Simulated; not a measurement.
# Lu2I4, Hartree-Fock: a self-consistent calculation at fixed positions

Program: an electronic-structure code (development build), plane waves with its own PAW datasets. The cell is a known structure type with other elements put in, at an estimated volume. It was generated, and needn't be a real material.

## Input

Lengths are in Å, energies in eV and positions fractional. Keys for the starting density, mixing and convergence are left out.

```yaml
crystal:
  lattice:
    - [0.0, 4.688991, 4.688991]
    - [4.688991, 0.0, 4.688991]
    - [4.688991, 4.688991, 0.0]
  atoms:
    - { symbol: Lu, position: [0.0, 0.0, 0.0] }
    - { symbol: Lu, position: [0.25, 0.25, 0.25] }
    - { symbol: I, position: [0.625, 0.625, 0.625] }
    - { symbol: I, position: [0.125, 0.625, 0.625] }
    - { symbol: I, position: [0.625, 0.625, 0.125] }
    - { symbol: I, position: [0.625, 0.125, 0.625] }
kpoints:
  mp_grid: { grid: [2, 2, 2], shift: [0, 0, 0] }
magnetization:
  spin_polarized: false
scf:
  occupations: { method: fermi_dirac, width: 0.0298 }
hamiltonian:
  pseudopotentials: { kind: paw }
  xc: hf
basis:
  ecutwfc: 420
```

## Result

The hybrid ran on the mesh above. Its free energy and density were then corrected to a 4×4×4 mesh, by adding the change that a PBE run showed between the two meshes.

- Free energy: -59012.2032 eV per cell, -9835.3672 eV per atom (its zero depends on the PAW datasets)
- Valence electrons: 118
- k-points at the start of the run: 3
- Spin: not polarised

Electrons near each atom are the smooth valence density's integral over a sphere (radii in Å: Lu 1.40, I 1.40). The spheres may overlap, only waves up to 11 Å⁻¹ are summed, and the values aren't ionic charges.

| Atom | Electrons |
|---|---|
| Lu 1 | 22.23 |
| Lu 2 | 22.23 |
| I 3 | 15.21 |
| I 4 | 15.21 |
| I 5 | 15.21 |
| I 6 | 15.21 |

Long-wave Fourier components of the smooth valence density, as its integral over the cell times exp(-iG·r), in electrons:

| h k l | d, Å | Re | Im |
|---|---|---|---|
| 0 0 1 | 5.414 | 0.90 | -0.90 |
| 0 1 0 | 5.414 | 0.90 | -0.90 |
| 1 0 0 | 5.414 | 0.90 | -0.90 |
| 1 1 1 | 5.414 | 0.90 | 0.90 |
| 1 1 2 | 3.316 | 35.6 | 0.00 |
| 1 2 1 | 3.316 | 35.6 | 0.00 |
| 1 -1 0 | 3.316 | 35.6 | 0.00 |
| 2 1 1 | 3.316 | 35.6 | 0.00 |
| 0 1 -1 | 3.316 | 35.6 | 0.00 |
| 1 0 -1 | 3.316 | 35.6 | 0.00 |
| 2 2 1 | 2.828 | 30.0 | -30.0 |
| 0 1 2 | 2.828 | 30.0 | 30.0 |
| 0 2 1 | 2.828 | 30.0 | 30.0 |
| 1 0 2 | 2.828 | 30.0 | 30.0 |

This state isn't known to be the ground state.
